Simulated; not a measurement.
# Cu3Pr, PBE +U with spin-orbit coupling: a self-consistent calculation at fixed positions

Program: an electronic-structure code (development build), plane waves with its own PAW datasets. The cell is a known structure type with other elements put in, at an estimated volume. It was generated, and needn't be a real material.

## Input

Lengths are in Å, energies in eV and positions fractional. Keys for the starting density, mixing and convergence are left out.

```yaml
crystal:
  lattice:
    - [4.125521, 0.0, 0.0]
    - [0.0, 4.125521, 0.0]
    - [0.0, 0.0, 4.125521]
  atoms:
    - { symbol: Cu, position: [0.0, 0.5, 0.5], spin: 1, spin_axis: [0.42594, 0.83692, -0.34372] }
    - { symbol: Cu, position: [0.5, 0.0, 0.5], spin: 1, spin_axis: [0.42594, 0.83692, -0.34372] }
    - { symbol: Cu, position: [0.5, 0.5, 0.0], spin: 1, spin_axis: [0.42594, 0.83692, -0.34372] }
    - { symbol: Pr, position: [0.0, 0.0, 0.0], spin: 2, spin_axis: [0.42594, 0.83692, -0.34372] }
kpoints:
  mp_grid: { grid: [4, 4, 4], shift: [0.0, 0.0, 0.0] }
magnetization:
  noncollinear: true
  spin_orbit: true
scf:
  occupations: { method: fermi_dirac }
hamiltonian:
  pseudopotentials: { kind: paw_fr }
  xc: pbe
  hubbard:
    projectors: all-electron-ortho-atomic
    sites:
      - { species: Cu, l: d, u: 2.04, j: 0.5 }
      - { species: Pr, l: f, u: 7.33, j: 0.66 }
basis:
  ecutwfc: 420
```

## Result

- Free energy: -26816.5169 eV per cell, -6704.1292 eV per atom (its zero depends on the PAW datasets)
- Energy extrapolated to zero smearing: -26816.4846 eV per cell
- Valence electrons: 70
- k-points at the start of the run: 36
- Spin: spinor wavefunctions
- Total spin moment of the cell: about (0.0, 0.0, 0.0) μB

Electrons near each atom are the smooth valence density's integral over a sphere (radii in Å: Cu 1.40, Pr 1.40). The spheres may overlap, only waves up to 11 Å⁻¹ are summed, and the values aren't ionic charges. The spin moments are the program's own, under a smooth weight round each atom that overlaps its neighbours', so an atom can show some of a neighbour's spin and they needn't add up to the total.

| Atom | Electrons | Spin moment (x, y, z), μB |
|---|---|---|
| Cu 1 | 18.48 | 0.00, 0.00, 0.00 |
| Cu 2 | 18.48 | 0.00, 0.00, 0.00 |
| Cu 3 | 18.48 | 0.00, 0.00, 0.00 |
| Pr 4 | 10.54 | 0.03, 0.03, -0.03 |

Eigenvalues of the Hubbard occupation matrices (spin and orbital together):

- Cu 1 3d: 0.96 0.96 0.97 0.97 0.98 0.98 0.98 0.98 0.99 0.99
- Cu 2 3d: 0.96 0.96 0.97 0.97 0.98 0.98 0.98 0.98 0.99 0.99
- Cu 3 3d: 0.96 0.96 0.97 0.97 0.98 0.98 0.98 0.98 0.99 0.99
- Pr 4 4f: 0.00 0.00 0.00 0.00 0.01 0.01 0.01 0.01 0.01 0.01 0.01 0.01 1.00 1.00

Long-wave Fourier components of the smooth valence density, as its integral over the cell times exp(-iG·r), in electrons:

| h k l | d, Å | Re | Im |
|---|---|---|---|
| 0 0 1 | 4.125 | -8.43 | 0.00 |
| 0 1 0 | 4.125 | -8.43 | 0.00 |
| 1 0 0 | 4.125 | -8.43 | 0.00 |
| 0 1 1 | 2.917 | -9.01 | 0.00 |
| 0 1 -1 | 2.917 | -9.01 | 0.00 |
| 1 0 1 | 2.917 | -9.01 | 0.00 |
| 1 0 -1 | 2.917 | -9.01 | 0.00 |
| 1 1 0 | 2.917 | -9.01 | 0.00 |
| 1 -1 0 | 2.917 | -9.01 | 0.00 |
| 1 1 1 | 2.382 | 42.3 | 0.00 |
| 1 1 -1 | 2.382 | 42.3 | 0.00 |
| 1 -1 1 | 2.382 | 42.3 | 0.00 |
| 1 -1 -1 | 2.382 | 42.3 | 0.00 |
| 0 0 2 | 2.063 | 37.6 | 0.00 |

This state isn't known to be the ground state. An open f shell has many self-consistent states, and a run often ends in a higher one.
